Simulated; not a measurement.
# Ag2AsKO4Sb, r2SCAN: a self-consistent calculation at fixed positions

Program: an electronic-structure code (development build), plane waves with its own PAW datasets. The cell is a crystal's, with a point defect. It was generated, and needn't be a real material.

## Input

Lengths are in Å, energies in eV and positions fractional. Keys for the starting density, mixing and convergence are left out.

```yaml
crystal:
  lattice:
    - [-3.120624, 3.18072, 3.728862]
    - [3.184204, -3.223931, 3.817884]
    - [3.095995, 3.199302, -3.764882]
  atoms:
    - { symbol: Ag, position: [0.258239, 0.751078, 0.510982] }
    - { symbol: Ag, position: [0.748867, 0.254767, 0.501563] }
    - { symbol: As, position: [0.003962, 0.996629, 0.998688] }
    - { symbol: K, position: [0.49488, 0.496363, 0.000328] }
    - { symbol: O, position: [0.025008, 0.688467, 0.991446] }
    - { symbol: O, position: [0.301591, 0.300267, 0.327011] }
    - { symbol: O, position: [0.697378, 0.033585, 0.003493] }
    - { symbol: O, position: [0.965254, 0.967174, 0.669897] }
    - { symbol: Sb, position: [0.676578, 0.649102, 0.590463] }
kpoints:
  mp_grid: { grid: [4, 4, 4], shift: [0.0, 0.0, 0.5] }
magnetization:
  spin_polarized: false
scf:
  occupations: { method: methfessel_paxton, width: 0.01 }
  lower_state_search: "off"
hamiltonian:
  pseudopotentials: { kind: paw }
  xc: r2scan
basis:
  ecutwfc: 500
```

## Result

- Free energy: -30376.0141 eV per cell, -3375.1127 eV per atom (its zero depends on the PAW datasets)
- Energy extrapolated to zero smearing: -30376.0141 eV per cell
- Valence electrons: 101
- k-points at the start of the run: 32
- Spin: not polarised

Electrons near each atom are the smooth valence density's integral over a sphere (radii in Å: Ag 1.40, As 1.40, K 1.40, O 0.95, Sb 1.40). The spheres may overlap, only waves up to 11 Å⁻¹ are summed, and the values aren't ionic charges.

| Atom | Electrons |
|---|---|
| Ag 1 | 18.01 |
| Ag 2 | 18.14 |
| As 3 | 16.10 |
| K 4 | 7.89 |
| O 5 | 5.65 |
| O 6 | 5.75 |
| O 7 | 5.63 |
| O 8 | 5.79 |
| Sb 9 | 14.06 |

Long-wave Fourier components of the smooth valence density, as its integral over the cell times exp(-iG·r), in electrons:

| h k l | d, Å | Re | Im |
|---|---|---|---|
| 0 1 -1 | 4.899 | 25.3 | -4.48 |
| 0 1 0 | 4.867 | 4.88 | 9.52 |
| 1 0 0 | 4.845 | 6.36 | 10.4 |
| 1 0 -1 | 4.787 | 22.8 | -7.03 |
| 1 -1 0 | 4.492 | 3.67 | -2.30 |
| 0 0 1 | 4.458 | -16.5 | 7.44 |
| 1 1 -1 | 3.773 | -15.5 | 10.9 |
| 1 -1 1 | 3.190 | 26.0 | 4.73 |
| 1 -1 -1 | 3.140 | 23.7 | -2.98 |
| 0 2 -1 | 2.918 | 36.7 | -4.34 |
| 1 1 0 | 2.886 | 34.0 | 4.50 |
| 1 1 -2 | 2.874 | 43.4 | 6.55 |
| 2 0 -1 | 2.861 | 39.1 | -4.80 |
| 1 -2 1 | 2.684 | 7.91 | 10.6 |

This state isn't known to be the ground state.
